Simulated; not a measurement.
# Se6Zr2, a composed functional: a self-consistent calculation at fixed positions

Program: an electronic-structure code (development build), plane waves with its own PAW datasets. The cell is a known structure type with other elements put in, at an estimated volume, with no exact symmetry. It was generated, and needn't be a real material.

## Input

Lengths are in Å, energies in eV and positions fractional. Keys for the starting density, mixing and convergence are left out.

```yaml
crystal:
  lattice:
    - [5.49871285, 0.05987628, 0.02321779]
    - [0.04172546, 3.84053619, 0.03837054]
    - [-1.21348736, 0.08170479, 9.54312711]
  atoms:
    - { symbol: Se, position: [0.891521, 0.755095, 0.169538] }
    - { symbol: Se, position: [0.116372, 0.248435, 0.830784] }
    - { symbol: Se, position: [0.45135, 0.752253, 0.169673] }
    - { symbol: Se, position: [0.549257, 0.245535, 0.827948] }
    - { symbol: Zr, position: [0.728878, 0.246933, 0.342785] }
    - { symbol: Zr, position: [0.29057, 0.743938, 0.656791] }
    - { symbol: Se, position: [0.767128, 0.742862, 0.554542] }
    - { symbol: Se, position: [0.238506, 0.244686, 0.445729] }
kpoints:
  mp_grid: { grid: [4, 5, 2], shift: [0.5, 0.0, 0.5] }
magnetization:
  spin_polarized: false
scf:
  occupations: { method: fermi_dirac, width: 0.0118 }
  lower_state_search: "off"
hamiltonian:
  pseudopotentials: { kind: paw }
  xc: { exchange: r2scan, correlation: pbesol }
basis:
  ecutwfc: 500
```

## Result

- Free energy: -41318.3714 eV per cell, -5164.7964 eV per atom (its zero depends on the PAW datasets)
- Energy extrapolated to zero smearing: -41318.3714 eV per cell
- Valence electrons: 120
- k-points at the start of the run: 20
- Spin: not polarised

Electrons near each atom are the smooth valence density's integral over a sphere (radii in Å: Se 1.40, Zr 1.40). The spheres may overlap, only waves up to 11 Å⁻¹ are summed, and the values aren't ionic charges.

| Atom | Electrons |
|---|---|
| Se 1 | 15.06 |
| Se 2 | 15.06 |
| Se 3 | 15.00 |
| Se 4 | 15.06 |
| Zr 5 | 9.78 |
| Zr 6 | 9.79 |
| Se 7 | 15.16 |
| Se 8 | 15.17 |

Long-wave Fourier components of the smooth valence density, as its integral over the cell times exp(-iG·r), in electrons:

| h k l | d, Å | Re | Im |
|---|---|---|---|
| 0 0 1 | 9.547 | -11.5 | 0.10 |
| 1 0 0 | 5.457 | -6.43 | -0.31 |
| 1 0 -1 | 5.008 | -16.3 | 0.84 |
| 0 0 2 | 4.773 | -14.6 | -0.25 |
| 1 0 1 | 4.506 | 9.91 | -1.45 |
| 0 1 0 | 3.839 | 0.76 | -0.01 |
| 1 0 -2 | 3.832 | -4.02 | -0.48 |
| 0 1 1 | 3.587 | 23.0 | -0.61 |
| 0 1 -1 | 3.538 | -21.6 | 0.86 |
| 1 0 2 | 3.393 | 15.3 | 0.32 |
| 0 0 3 | 3.182 | -44.2 | -0.36 |
| 1 1 0 | 3.176 | -18.5 | -0.33 |
| 1 -1 0 | 3.105 | 18.2 | -0.33 |
| 1 1 -1 | 3.064 | 13.1 | 1.46 |

This state isn't known to be the ground state.
